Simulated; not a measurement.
# Be6Si9Ge, a composed functional: a self-consistent calculation at fixed positions

Program: an electronic-structure code (development build), plane waves with its own PAW datasets. The cell is a crystal's, with a point defect. It was generated, and needn't be a real material.

## Input

Lengths are in Å, energies in eV and positions fractional. Keys for the starting density, mixing and convergence are left out.

```yaml
crystal:
  lattice:
    - [5.58784, 0.033545, -0.0319]
    - [-2.76487, 4.840126, 0.012541]
    - [-0.039121, -0.004828, 6.828521]
  atoms:
    - { symbol: Be, position: [0.343012, 0.007171, 0.992778] }
    - { symbol: Be, position: [0.665884, 0.668592, 0.510604] }
    - { symbol: Be, position: [0.007269, 0.335562, 0.998169] }
    - { symbol: Be, position: [0.353414, 0.005919, 0.497115] }
    - { symbol: Be, position: [0.679704, 0.666858, 0.989545] }
    - { symbol: Be, position: [0.972478, 0.307801, 0.493234] }
    - { symbol: Si, position: [0.400159, 0.331363, 0.245953] }
    - { symbol: Si, position: [0.953102, 0.613505, 0.253097] }
    - { symbol: Si, position: [0.664295, 0.077198, 0.25213] }
    - { symbol: Si, position: [0.315151, 0.392673, 0.752635] }
    - { symbol: Si, position: [0.60514, 0.937188, 0.753319] }
    - { symbol: Si, position: [0.053894, 0.658743, 0.747288] }
    - { symbol: Si, position: [0.327355, 0.671717, 0.247422] }
    - { symbol: Si, position: [0.677179, 0.33629, 0.749321] }
    - { symbol: Ge, position: [0.97917, 0.994313, 0.245847] }
    - { symbol: Si, position: [0.009174, 0.998287, 0.739173] }
kpoints:
  mp_grid: { grid: [4, 4, 3], shift: [0.0, 0.0, 0.5] }
magnetization:
  spin_polarized: false
scf:
  occupations: { method: fermi_dirac }
  lower_state_search: "off"
hamiltonian:
  pseudopotentials: { kind: paw }
  xc: { exchange: { rpbe: 0.53, b88: 0.47 }, correlation: pbesol }
basis:
  ecutwfc: 420
```

## Result

- Free energy: -10622.9900 eV per cell, -663.9369 eV per atom (its zero depends on the PAW datasets)
- Energy extrapolated to zero smearing: -10622.9171 eV per cell
- Valence electrons: 62
- k-points at the start of the run: 26
- Spin: not polarised

Electrons near each atom are the smooth valence density's integral over a sphere (radii in Å: Be 1.31, Si 1.40, Ge 1.40). The spheres may overlap, only waves up to 11 Å⁻¹ are summed, and the values aren't ionic charges.

| Atom | Electrons |
|---|---|
| Be 1 | 2.03 |
| Be 2 | 2.00 |
| Be 3 | 2.07 |
| Be 4 | 2.05 |
| Be 5 | 2.01 |
| Be 6 | 2.11 |
| Si 7 | 4.03 |
| Si 8 | 4.35 |
| Si 9 | 4.36 |
| Si 10 | 4.11 |
| Si 11 | 4.16 |
| Si 12 | 4.26 |
| Si 13 | 4.43 |
| Si 14 | 4.43 |
| Ge 15 | 14.07 |
| Si 16 | 4.48 |

Long-wave Fourier components of the smooth valence density, as its integral over the cell times exp(-iG·r), in electrons:

| h k l | d, Å | Re | Im |
|---|---|---|---|
| 0 0 1 | 6.828 | 0.20 | -9.46 |
| 1 0 0 | 4.868 | 10.4 | 1.60 |
| 0 1 0 | 4.857 | 10.2 | 0.12 |
| 1 -1 0 | 4.818 | 9.21 | 0.88 |
| 1 0 -1 | 3.984 | -0.14 | 8.56 |
| 0 1 -1 | 3.960 | -1.19 | 9.32 |
| 0 1 1 | 3.955 | 1.15 | -9.27 |
| 1 -1 -1 | 3.954 | -1.31 | 8.72 |
| 1 0 1 | 3.944 | 0.42 | -9.08 |
| 1 -1 1 | 3.920 | 2.03 | -8.65 |
| 0 0 2 | 3.414 | -19.9 | -0.53 |
| 1 1 0 | 2.816 | 8.16 | 3.40 |
| 1 0 -2 | 2.809 | -9.00 | -0.42 |
| 1 -1 -2 | 2.798 | -8.45 | -0.05 |

This state isn't known to be the ground state.
